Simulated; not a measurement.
# SnLuPd, LDA with spin-orbit coupling: a self-consistent calculation at fixed positions

Program: an electronic-structure code (development build), plane waves with its own PAW datasets. The cell is a known structure type with other elements put in, then strained and with its atoms displaced. It was generated, and needn't be a real material.

## Input

Lengths are in Å, energies in eV and positions fractional. Keys for the starting density, mixing and convergence are left out.

```yaml
crystal:
  lattice:
    - [0.03478, 3.280866, 3.333155]
    - [3.408398, 0.000185, 3.36775]
    - [3.314764, 3.221827, 0.093819]
  atoms:
    - { symbol: Sn, position: [0.994338, 0.038653, 0.96782] }
    - { symbol: Lu, position: [0.491054, 0.494286, 0.488016] }
    - { symbol: Pd, position: [0.239564, 0.235958, 0.272038] }
kpoints:
  mp_grid: { grid: [5, 5, 5], shift: [0.5, 0.0, 0.5] }
magnetization:
  noncollinear: true
  spin_orbit: true
scf:
  occupations: { method: fermi_dirac }
hamiltonian:
  pseudopotentials: { kind: paw_fr }
  xc: lda
basis:
  ecutwfc: 420
```

## Result

- Free energy: -27239.8745 eV per cell, -9079.9582 eV per atom (its zero depends on the PAW datasets)
- Energy extrapolated to zero smearing: -27239.8348 eV per cell
- Valence electrons: 57
- k-points at the start of the run: 63
- Spin: spinor wavefunctions, with every site's spin moment under 0.01 μB

Electrons near each atom are the smooth valence density's integral over a sphere (radii in Å: Sn 1.40, Lu 1.40, Pd 1.40). The spheres may overlap, only waves up to 11 Å⁻¹ are summed, and the values aren't ionic charges.

| Atom | Electrons |
|---|---|
| Sn 1 | 12.36 |
| Lu 2 | 22.86 |
| Pd 3 | 17.44 |

Long-wave Fourier components of the smooth valence density, as its integral over the cell times exp(-iG·r), in electrons:

| h k l | d, Å | Re | Im |
|---|---|---|---|
| 1 1 1 | 3.857 | -9.50 | 10.4 |
| 0 1 0 | 3.856 | -8.63 | -16.7 |
| 1 0 0 | 3.806 | -8.63 | -14.3 |
| 0 0 1 | 3.715 | -11.5 | -12.8 |
| 0 1 1 | 3.342 | 14.4 | 2.29 |
| 1 1 0 | 3.301 | 14.3 | -2.06 |
| 1 0 1 | 3.251 | 13.9 | 5.30 |
| 1 2 1 | 2.396 | 30.0 | 2.34 |
| 1 -1 0 | 2.352 | 29.8 | 1.84 |
| 2 1 1 | 2.338 | 29.4 | 4.13 |
| 1 1 2 | 2.309 | 28.8 | 3.56 |
| 1 0 -1 | 2.304 | 29.1 | 0.50 |
| 0 1 -1 | 2.295 | 28.5 | -1.23 |
| 0 2 1 | 2.037 | -7.82 | 4.08 |

This state isn't known to be the ground state.
